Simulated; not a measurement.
# N3Ta, Hartree-Fock: a self-consistent calculation at fixed positions

Program: an electronic-structure code (development build), plane waves with its own PAW datasets. The cell is a crystal's, with a point defect. It was generated, and needn't be a real material.

## Input

Lengths are in Å, energies in eV and positions fractional. Keys for the starting density, mixing and convergence are left out.

```yaml
crystal:
  lattice:
    - [3.443321, 0.01405, -0.019629]
    - [0.01405, 3.400971, -0.007939]
    - [-0.019629, -0.007939, 3.431104]
  atoms:
    - { symbol: "N", position: [0.045742, 0.481262, 0.523585] }
    - { symbol: "N", position: [0.520848, 0.985856, 0.54497] }
    - { symbol: Ta, position: [0.505124, 0.510369, 0.014704] }
    - { symbol: "N", position: [0.980396, 0.003073, 0.003831] }
kpoints:
  mp_grid: { grid: [3, 3, 3], shift: [0, 0, 0] }
magnetization:
  spin_polarized: false
scf:
  occupations: { method: fermi_dirac }
hamiltonian:
  pseudopotentials: { kind: paw }
  xc: hf
basis:
  ecutwfc: 420
```

## Result

The hybrid ran on the mesh above. Its free energy and density were then corrected to a 5×5×5 mesh, by adding the change that a PBE run showed between the two meshes.

- Free energy: -10927.0607 eV per cell, -2731.7652 eV per atom (its zero depends on the PAW datasets)
- Valence electrons: 28
- k-points at the start of the run: 14
- Spin: not polarised

Electrons near each atom are the smooth valence density's integral over a sphere (radii in Å: N 1.02, Ta 1.40). The spheres may overlap, only waves up to 11 Å⁻¹ are summed, and the values aren't ionic charges.

| Atom | Electrons |
|---|---|
| N 1 | 4.61 |
| N 2 | 4.76 |
| Ta 3 | 10.50 |
| N 4 | 4.62 |

Long-wave Fourier components of the smooth valence density, as its integral over the cell times exp(-iG·r), in electrons:

| h k l | d, Å | Re | Im |
|---|---|---|---|
| 1 0 0 | 3.443 | -3.86 | 0.13 |
| 0 0 1 | 3.431 | 3.66 | 0.85 |
| 0 1 0 | 3.401 | -3.42 | 0.33 |
| 1 0 -1 | 2.444 | -1.82 | 0.96 |
| 1 1 0 | 2.429 | 1.74 | 0.41 |
| 0 1 -1 | 2.421 | -1.78 | -0.32 |
| 1 0 1 | 2.417 | -1.63 | 0.75 |
| 0 1 1 | 2.410 | -1.76 | 0.99 |
| 1 -1 0 | 2.410 | 1.93 | 2.24 |
| 1 1 -1 | 1.993 | 9.20 | 0.67 |
| 1 -1 -1 | 1.976 | 9.02 | 0.40 |
| 1 1 1 | 1.972 | 8.88 | -1.73 |
| 1 -1 1 | 1.968 | 8.56 | -1.94 |
| 2 0 0 | 1.722 | 6.19 | -0.93 |

A later search on this cell and these settings reached a state 121 meV per atom lower, so the state above isn't the ground state.
